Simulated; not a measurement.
# Co2Cl2O8, a composed functional: a self-consistent calculation at fixed positions

Program: an electronic-structure code (development build), plane waves with its own PAW datasets. The cell is a known structure type with other elements put in, then strained and with its atoms displaced. It was generated, and needn't be a real material.

## Input

Lengths are in Å, energies in eV and positions fractional. Keys for the starting density, mixing and convergence are left out.

```yaml
crystal:
  lattice:
    - [-3.380032, 3.399584, 3.238891]
    - [3.416873, -3.612387, 3.503437]
    - [3.354199, 3.588244, -3.466597]
  atoms:
    - { symbol: Co, position: [0.490053, 0.476145, 0.982331] }
    - { symbol: Co, position: [0.987226, 0.497394, 0.479369] }
    - { symbol: Cl, position: [0.309879, 0.033491, 0.253009] }
    - { symbol: Cl, position: [0.742211, 0.960502, 0.713496] }
    - { symbol: O, position: [0.291003, 0.346554, 0.543996] }
    - { symbol: O, position: [0.248612, 0.746308, 0.947892] }
    - { symbol: O, position: [0.728314, 0.262199, 0.051652] }
    - { symbol: O, position: [0.699807, 0.693551, 0.457899] }
    - { symbol: O, position: [0.18207, 0.213287, 0.984266] }
    - { symbol: O, position: [0.712833, 0.184202, 0.490927] }
    - { symbol: O, position: [0.822083, 0.8198, 0.054469] }
    - { symbol: O, position: [0.274443, 0.760557, 0.455113] }
kpoints:
  mp_grid: { grid: [4, 4, 4], shift: [0.0, 0.0, 0.0] }
magnetization:
  spin_polarized: false
scf:
  occupations: { method: fermi_dirac }
  lower_state_search: "off"
hamiltonian:
  pseudopotentials: { kind: paw }
  xc: { exchange: r2scan, correlation: pbe }
basis:
  ecutwfc: 500
```

## Result

- Free energy: -16946.7012 eV per cell, -1412.2251 eV per atom (its zero depends on the PAW datasets)
- Energy extrapolated to zero smearing: -16946.5134 eV per cell
- Valence electrons: 96
- k-points at the start of the run: 36
- Spin: not polarised

Electrons near each atom are the smooth valence density's integral over a sphere (radii in Å: Co 1.39, Cl 1.28, O 0.95). The spheres may overlap, only waves up to 11 Å⁻¹ are summed, and the values aren't ionic charges.

| Atom | Electrons |
|---|---|
| Co 1 | 16.13 |
| Co 2 | 16.24 |
| Cl 3 | 6.06 |
| Cl 4 | 6.31 |
| O 5 | 5.38 |
| O 6 | 5.46 |
| O 7 | 5.40 |
| O 8 | 5.62 |
| O 9 | 5.41 |
| O 10 | 5.43 |
| O 11 | 5.33 |
| O 12 | 5.38 |

Long-wave Fourier components of the smooth valence density, as its integral over the cell times exp(-iG·r), in electrons:

| h k l | d, Å | Re | Im |
|---|---|---|---|
| 0 1 -1 | 5.007 | 3.68 | -2.65 |
| 1 -1 0 | 4.875 | -0.11 | 0.73 |
| 0 0 1 | 4.843 | -1.38 | -3.41 |
| 0 1 0 | 4.799 | -18.8 | -1.59 |
| 1 0 -1 | 4.749 | -18.0 | -1.42 |
| 1 0 0 | 4.697 | -3.23 | 0.26 |
| 1 -1 1 | 3.489 | 18.4 | 1.16 |
| 1 -1 -1 | 3.385 | 33.8 | -8.53 |
| 1 1 -1 | 3.366 | 33.4 | -1.55 |
| 1 -2 1 | 2.892 | -24.6 | 0.18 |
| 0 1 -2 | 2.867 | -21.4 | 3.89 |
| 0 2 -1 | 2.840 | -0.83 | 4.04 |
| 1 -2 0 | 2.821 | -2.33 | 2.94 |
| 1 1 -2 | 2.813 | -1.65 | 0.61 |

This state isn't known to be the ground state.
